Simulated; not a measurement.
# Cd3Br, a composed functional: a self-consistent calculation at fixed positions

Program: an electronic-structure code (development build), plane waves with its own PAW datasets. The cell is a known structure type with other elements put in, at an estimated volume, with no exact symmetry. It was generated, and needn't be a real material.

## Input

Lengths are in Å, energies in eV and positions fractional. Keys for the starting density, mixing and convergence are left out.

```yaml
crystal:
  lattice:
    - [4.44940092, 0.01071574, 0.00812014]
    - [0.01071574, 4.46131086, 0.00918921]
    - [0.00812014, 0.00918921, 4.46306662]
  atoms:
    - { symbol: Cd, position: [0.989778, 0.491929, 0.499703] }
    - { symbol: Cd, position: [0.50216, 0.991314, 0.499041] }
    - { symbol: Cd, position: [0.503927, 0.500482, 0.983926] }
    - { symbol: Br, position: [0.007333, 0.001706, 0.993856] }
kpoints:
  mp_grid: { grid: [4, 4, 4], shift: [0.0, 0.0, 0.0] }
magnetization:
  spin_polarized: false
scf:
  occupations: { method: fermi_dirac }
  lower_state_search: "off"
hamiltonian:
  pseudopotentials: { kind: paw }
  xc: { exchange: r2scan, correlation: pbesol }
basis:
  ecutwfc: 500
```

## Result

- Free energy: -27629.5297 eV per cell, -6907.3824 eV per atom (its zero depends on the PAW datasets)
- Energy extrapolated to zero smearing: -27629.4962 eV per cell
- Valence electrons: 67
- k-points at the start of the run: 36
- Spin: not polarised

Electrons near each atom are the smooth valence density's integral over a sphere (radii in Å: Cd 1.40, Br 1.40). The spheres may overlap, only waves up to 11 Å⁻¹ are summed, and the values aren't ionic charges.

| Atom | Electrons |
|---|---|
| Cd 1 | 18.70 |
| Cd 2 | 18.70 |
| Cd 3 | 18.70 |
| Br 4 | 6.14 |

Long-wave Fourier components of the smooth valence density, as its integral over the cell times exp(-iG·r), in electrons:

| h k l | d, Å | Re | Im |
|---|---|---|---|
| 0 0 1 | 4.463 | -11.9 | 1.71 |
| 0 1 0 | 4.461 | -11.8 | 0.07 |
| 1 0 0 | 4.449 | -11.8 | 1.47 |
| 0 1 1 | 3.162 | -10.6 | -1.39 |
| 1 1 0 | 3.158 | -10.6 | -2.73 |
| 1 0 1 | 3.157 | -10.6 | -2.12 |
| 0 1 -1 | 3.149 | -10.6 | 1.30 |
| 1 0 -1 | 3.145 | -10.6 | 0.34 |
| 1 -1 0 | 3.143 | -10.7 | 0.34 |
| 1 1 1 | 2.585 | 38.1 | 2.80 |
| 1 1 -1 | 2.571 | 37.8 | 0.03 |
| 1 -1 -1 | 2.570 | 37.9 | -2.37 |
| 1 -1 1 | 2.569 | 37.9 | 0.40 |
| 0 0 2 | 2.232 | 32.5 | 2.37 |

This state isn't known to be the ground state.
